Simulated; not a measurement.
# F2Ba2O2Pd, r2SCAN with spin-orbit coupling: a self-consistent calculation at fixed positions

Program: an electronic-structure code (development build), plane waves with its own PAW datasets. The cell is strained, with displaced atoms. It was generated, and needn't be a real material.

## Input

Lengths are in Å, energies in eV and positions fractional. Keys for the starting density, mixing and convergence are left out.

```yaml
crystal:
  lattice:
    - [-0.00049, 4.230726, 0.073556]
    - [4.239098, -0.00049, -0.091389]
    - [2.274341, 1.990335, -6.875064]
  atoms:
    - { symbol: F, position: [0.796374, 0.273143, 0.497344] }
    - { symbol: F, position: [0.288935, 0.75283, 0.523495] }
    - { symbol: Ba, position: [0.371304, 0.307514, 0.273227] }
    - { symbol: Ba, position: [0.660846, 0.652319, 0.761098] }
    - { symbol: O, position: [0.453771, 0.999468, 0.007591] }
    - { symbol: O, position: [0.948993, 0.493295, 0.004667] }
    - { symbol: Pd, position: [0.033172, 0.011615, 0.942808], spin: 1, spin_axis: [0.30284, 0.26502, -0.91545] }
kpoints:
  mp_grid: { grid: [5, 5, 3], shift: [0.0, 0.5, 0.5] }
magnetization:
  noncollinear: true
  spin_orbit: true
scf:
  occupations: { method: fermi_dirac }
hamiltonian:
  pseudopotentials: { kind: paw_fr }
  xc: r2scan
basis:
  ecutwfc: 500
```

## Result

- Free energy: -21644.2409 eV per cell, -3092.0344 eV per atom (its zero depends on the PAW datasets)
- Energy extrapolated to zero smearing: -21644.2339 eV per cell
- Valence electrons: 64
- k-points at the start of the run: 75
- Spin: spinor wavefunctions, with every site's spin moment under 0.01 μB

Electrons near each atom are the smooth valence density's integral over a sphere (radii in Å: F 0.96, Ba 1.40, O 0.95, Pd 1.40). The spheres may overlap, only waves up to 11 Å⁻¹ are summed, and the values aren't ionic charges.

| Atom | Electrons |
|---|---|
| F 1 | 6.72 |
| F 2 | 6.74 |
| Ba 3 | 7.39 |
| Ba 4 | 7.48 |
| O 5 | 5.65 |
| O 6 | 5.64 |
| Pd 7 | 17.30 |

Long-wave Fourier components of the smooth valence density, as the integral over the cell of the density times exp(-iG·r), in electrons:

| h k l | d, Å | Re | Im |
|---|---|---|---|
| 0 0 1 | 6.858 | 12.7 | 6.29 |
| 0 1 1 | 4.099 | 3.78 | 3.55 |
| 1 0 0 | 4.082 | 7.27 | -2.15 |
| 1 0 1 | 4.001 | 6.37 | 3.75 |
| 0 1 0 | 3.998 | 8.01 | -1.77 |
| 0 0 2 | 3.429 | 22.5 | 7.83 |
| 0 1 2 | 3.178 | 14.8 | 6.31 |
| 1 0 -1 | 3.161 | 15.1 | -6.14 |
| 1 0 2 | 3.051 | 13.2 | 5.19 |
| 0 1 -1 | 3.041 | 18.5 | -3.58 |
| 1 1 1 | 2.994 | -0.90 | 2.30 |
| 1 -1 0 | 2.991 | -1.51 | -3.57 |
| 1 -1 -1 | 2.800 | 12.9 | -9.40 |
| 1 1 2 | 2.750 | 12.9 | -2.75 |

This state isn't known to be the ground state.
